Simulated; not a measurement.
# Sn2PrNi2, PBE: a self-consistent calculation at fixed positions

Program: an electronic-structure code (development build), plane waves with its own PAW datasets. The cell is a slab in vacuum. It was generated, and needn't be a real material.

## Input

Lengths are in Å, energies in eV and positions fractional. Keys for the starting density, mixing and convergence are left out.

```yaml
crystal:
  lattice:
    - [8.345188, 0.0, 0.0]
    - [0.955308, -4.256788, 0.0]
    - [0.0, 0.0, 14.252407]
  atoms:
    - { symbol: Sn, position: [0.095412, 0.424175, 0.059335] }
    - { symbol: Sn, position: [0.4945, 0.732652, 0.107888] }
    - { symbol: Pr, position: [0.802137, 0.094132, 0.104048] }
    - { symbol: Ni, position: [0.207053, 0.886562, 0.147079] }
    - { symbol: Ni, position: [0.39958, 0.330201, 0.054603] }
kpoints:
  mp_grid: { grid: [3, 4, 1], shift: [0.0, 0.5, 0.0] }
magnetization:
  spin_polarized: false
scf:
  occupations: { method: fermi_dirac }
  lower_state_search: "off"
hamiltonian:
  pseudopotentials: { kind: paw }
  xc: pbe
basis:
  ecutwfc: 420
```

## Result

- Free energy: -30658.4915 eV per cell, -6131.6983 eV per atom (its zero depends on the PAW datasets)
- Energy extrapolated to zero smearing: -30658.1380 eV per cell
- Valence electrons: 77
- k-points at the start of the run: 6
- Spin: not polarised

Electrons near each atom are the smooth valence density's integral over a sphere (radii in Å: Sn 1.40, Pr 1.40, Ni 1.38). The spheres may overlap, only waves up to 11 Å⁻¹ are summed, and the values aren't ionic charges.

| Atom | Electrons |
|---|---|
| Sn 1 | 12.30 |
| Sn 2 | 12.50 |
| Pr 3 | 10.35 |
| Ni 4 | 17.38 |
| Ni 5 | 17.66 |

Long-wave Fourier components of the smooth valence density, as its integral over the cell times exp(-iG·r), in electrons:

| h k l | d, Å | Re | Im |
|---|---|---|---|
| 0 0 1 | 14.252 | 60.5 | -41.1 |
| 1 0 0 | 8.143 | -8.01 | -24.0 |
| 0 0 2 | 7.126 | 23.2 | -58.3 |
| 1 0 1 | 7.070 | -20.8 | -15.2 |
| 1 0 -1 | 7.070 | 5.57 | -21.2 |
| 1 0 2 | 5.363 | -23.3 | 0.38 |
| 1 0 -2 | 5.363 | 11.2 | -11.5 |
| 0 0 3 | 4.751 | -10.2 | -47.6 |
| 0 1 0 | 4.257 | 0.39 | -2.33 |
| 1 1 0 | 4.165 | 8.34 | 2.57 |
| 1 0 3 | 4.103 | -14.4 | 12.1 |
| 1 0 -3 | 4.103 | 8.48 | -4.39 |
| 0 1 1 | 4.079 | 1.25 | -13.1 |
| 0 1 -1 | 4.079 | -9.61 | 0.13 |

This state isn't known to be the ground state.
